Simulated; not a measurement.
# Sb2TeSe2, r2SCAN: a self-consistent calculation at fixed positions

Program: an electronic-structure code (development build), plane waves with its own PAW datasets. The cell is disordered. It was generated, and needn't be a real material.

## Input

Lengths are in Å, energies in eV and positions fractional. Keys for the starting density, mixing and convergence are left out.

```yaml
crystal:
  lattice:
    - [5.49978, -0.232015, -0.304231]
    - [-1.047403, 4.547551, -0.826498]
    - [-0.043739, 0.564837, 5.903019]
  atoms:
    - { symbol: Sb, position: [0.971739, 0.705306, 0.530989] }
    - { symbol: Sb, position: [0.792656, 0.211871, 0.859221] }
    - { symbol: Te, position: [0.392894, 0.606483, 0.898749] }
    - { symbol: Se, position: [0.167279, 0.236666, 0.270087] }
    - { symbol: Se, position: [0.627699, 0.059045, 0.340997] }
kpoints:
  mp_grid: { grid: [4, 4, 3], shift: [0.0, 0.5, 0.5] }
magnetization:
  spin_polarized: false
scf:
  occupations: { method: fermi_dirac, width: 0.0132 }
  lower_state_search: "off"
hamiltonian:
  pseudopotentials: { kind: paw }
  xc: r2scan
basis:
  ecutwfc: 500
```

## Result

- Free energy: -30947.6742 eV per cell, -6189.5348 eV per atom (its zero depends on the PAW datasets)
- Energy extrapolated to zero smearing: -30947.6725 eV per cell
- Valence electrons: 78
- k-points at the start of the run: 24
- Spin: not polarised

Electrons near each atom are the smooth valence density's integral over a sphere (radii in Å: Sb 1.40, Te 1.40, Se 1.40). The spheres may overlap, only waves up to 11 Å⁻¹ are summed, and the values aren't ionic charges.

| Atom | Electrons |
|---|---|
| Sb 1 | 12.82 |
| Sb 2 | 12.84 |
| Te 3 | 13.95 |
| Se 4 | 14.76 |
| Se 5 | 14.78 |

Long-wave Fourier components of the smooth valence density, as the integral over the cell of the density times exp(-iG·r), in electrons:

| h k l | d, Å | Re | Im |
|---|---|---|---|
| 0 0 1 | 5.887 | -2.99 | -5.80 |
| 1 0 0 | 5.315 | 2.21 | 3.67 |
| 0 1 0 | 4.564 | 3.38 | -10.5 |
| 1 0 -1 | 4.134 | -4.57 | -4.74 |
| 1 -1 0 | 4.012 | -7.89 | 16.4 |
| 0 1 -1 | 3.797 | 5.23 | 7.92 |
| 1 0 1 | 3.780 | -18.5 | -4.42 |
| 0 1 1 | 3.443 | -22.0 | -20.0 |
| 1 -1 1 | 3.348 | 3.18 | 10.2 |
| 1 -1 -1 | 3.284 | 0.59 | 23.5 |
| 1 1 0 | 3.091 | 1.32 | 11.8 |
| 0 0 2 | 2.943 | -5.81 | 26.4 |
| 1 1 -1 | 2.883 | 18.7 | -35.3 |
| 1 0 -2 | 2.679 | 9.32 | 15.9 |

This state isn't known to be the ground state.
